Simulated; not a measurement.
# Ni2S2Ag, PBE with spin-orbit coupling: a self-consistent calculation at fixed positions

Program: an electronic-structure code (development build), plane waves with its own PAW datasets. The cell is a known structure type with other elements put in, then strained and with its atoms displaced. It was generated, and needn't be a real material.

## Input

Lengths are in Å, energies in eV and positions fractional. Keys for the starting density, mixing and convergence are left out.

```yaml
crystal:
  lattice:
    - [-0.069187, 3.645928, -0.013987]
    - [3.64975, -0.069187, -0.080978]
    - [1.926633, 1.811922, -6.058458]
  atoms:
    - { symbol: Ni, position: [0.759299, 0.229458, 0.497092] }
    - { symbol: Ni, position: [0.285524, 0.767211, 0.500382] }
    - { symbol: S, position: [0.339024, 0.326131, 0.301141] }
    - { symbol: S, position: [0.643459, 0.615113, 0.741625] }
    - { symbol: Ag, position: [0.980177, 0.005414, 0.993406] }
kpoints:
  mp_grid: { grid: [5, 5, 3], shift: [0.5, 0.0, 0.0] }
magnetization:
  noncollinear: true
  spin_orbit: true
scf:
  occupations: { method: gaussian, width: 0.0303 }
hamiltonian:
  pseudopotentials: { kind: paw_fr }
  xc: pbe
basis:
  ecutwfc: 420
```

## Result

- Free energy: -21077.1128 eV per cell, -4215.4226 eV per atom (its zero depends on the PAW datasets)
- Energy extrapolated to zero smearing: -21077.1121 eV per cell
- Valence electrons: 67
- k-points at the start of the run: 38
- Spin: spinor wavefunctions, with every site's spin moment under 0.01 μB

Electrons near each atom are the smooth valence density's integral over a sphere (radii in Å: Ni 1.38, S 1.32, Ag 1.40). The spheres may overlap, only waves up to 11 Å⁻¹ are summed, and the values aren't ionic charges.

| Atom | Electrons |
|---|---|
| Ni 1 | 18.14 |
| Ni 2 | 18.18 |
| S 3 | 5.72 |
| S 4 | 5.39 |
| Ag 5 | 17.77 |

Long-wave Fourier components of the smooth valence density, as its integral over the cell times exp(-iG·r), in electrons:

| h k l | d, Å | Re | Im |
|---|---|---|---|
| 0 0 1 | 6.006 | -18.1 | 0.68 |
| 0 1 1 | 3.533 | 5.90 | -0.20 |
| 1 0 1 | 3.496 | 11.9 | 2.30 |
| 1 0 0 | 3.478 | 7.70 | 1.87 |
| 0 1 0 | 3.445 | 13.4 | -1.14 |
| 0 0 2 | 3.003 | 35.2 | 2.82 |
| 0 1 2 | 2.758 | 19.3 | 0.37 |
| 1 0 2 | 2.707 | 12.2 | 2.01 |
| 1 0 -1 | 2.683 | 17.1 | 1.39 |
| 0 1 -1 | 2.637 | 11.9 | 0.23 |
| 1 -1 0 | 2.628 | -9.86 | 5.11 |
| 1 1 1 | 2.529 | -9.55 | 4.82 |
| 1 -1 -1 | 2.431 | 33.6 | -2.58 |
| 1 -1 1 | 2.385 | 33.4 | -1.21 |

This state isn't known to be the ground state.
